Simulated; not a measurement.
# CaMgC2O6, a composed functional: a self-consistent calculation at fixed positions

Program: an electronic-structure code (development build), plane waves with its own PAW datasets. The cell is a known structure type with other elements put in, at an estimated volume, with no exact symmetry. It was generated, and needn't be a real material.

## Input

Lengths are in Å, energies in eV and positions fractional. Keys for the starting density, mixing and convergence are left out.

```yaml
crystal:
  lattice:
    - [2.44804604, 4.26630842, -0.00342536]
    - [-2.45753788, 4.27178798, 0.00027929]
    - [-0.00097347, -2.84805632, 5.51395732]
  atoms:
    - { symbol: Ca, position: [0.960591, 0.00129, 0.986763] }
    - { symbol: Mg, position: [0.455045, 0.509114, 0.482491] }
    - { symbol: C, position: [0.236517, 0.238821, 0.738737] }
    - { symbol: C, position: [0.770338, 0.739594, 0.277674] }
    - { symbol: O, position: [0.506207, 0.950112, 0.742717] }
    - { symbol: O, position: [0.284573, 0.492265, 0.719992] }
    - { symbol: O, position: [0.948782, 0.261947, 0.738392] }
    - { symbol: O, position: [0.505086, 0.057064, 0.249845] }
    - { symbol: O, position: [0.711803, 0.506252, 0.273582] }
    - { symbol: O, position: [0.037732, 0.733869, 0.29492] }
kpoints:
  mp_grid: { grid: [5, 5, 3], shift: [0.0, 0.0, 0.5] }
magnetization:
  spin_polarized: false
scf:
  occupations: { method: fermi_dirac, width: 0.1356 }
  lower_state_search: "off"
hamiltonian:
  pseudopotentials: { kind: paw }
  xc: { exchange: r2scan, correlation: pbesol }
basis:
  ecutwfc: 500
```

## Result

- Free energy: -7683.4435 eV per cell, -768.3444 eV per atom (its zero depends on the PAW datasets)
- Energy extrapolated to zero smearing: -7683.4435 eV per cell
- Valence electrons: 64
- k-points at the start of the run: 38
- Spin: not polarised

Electrons near each atom are the smooth valence density's integral over a sphere (radii in Å: Ca 1.40, Mg 1.40, C 1.06, O 0.95). The spheres may overlap, only waves up to 11 Å⁻¹ are summed, and the values aren't ionic charges.

| Atom | Electrons |
|---|---|
| Ca 1 | 8.42 |
| Mg 2 | 9.58 |
| C 3 | 4.86 |
| C 4 | 5.38 |
| O 5 | 5.90 |
| O 6 | 5.82 |
| O 7 | 5.87 |
| O 8 | 5.80 |
| O 9 | 5.97 |
| O 10 | 6.08 |

Long-wave Fourier components of the smooth valence density, as the integral over the cell of the density times exp(-iG·r), in electrons:

| h k l | d, Å | Re | Im |
|---|---|---|---|
| 0 0 1 | 5.513 | -5.52 | -0.10 |
| 1 1 -1 | 4.134 | -4.63 | -1.37 |
| 0 1 0 | 4.124 | -2.39 | 0.08 |
| 1 0 0 | 4.114 | -3.22 | 0.21 |
| 1 1 0 | 3.792 | 3.31 | 3.81 |
| 0 1 -1 | 3.784 | 4.18 | -3.71 |
| 1 0 -1 | 3.782 | 1.19 | 2.46 |
| 1 1 -2 | 2.971 | 21.8 | 0.56 |
| 0 1 1 | 2.968 | 24.0 | 0.08 |
| 1 0 1 | 2.961 | 20.5 | 4.77 |
| 0 0 2 | 2.756 | -16.0 | 3.72 |
| 1 1 1 | 2.614 | 1.46 | -1.46 |
| 1 0 -2 | 2.612 | 3.32 | -2.83 |
| 0 1 -2 | 2.611 | 2.67 | 2.10 |

This state isn't known to be the ground state.
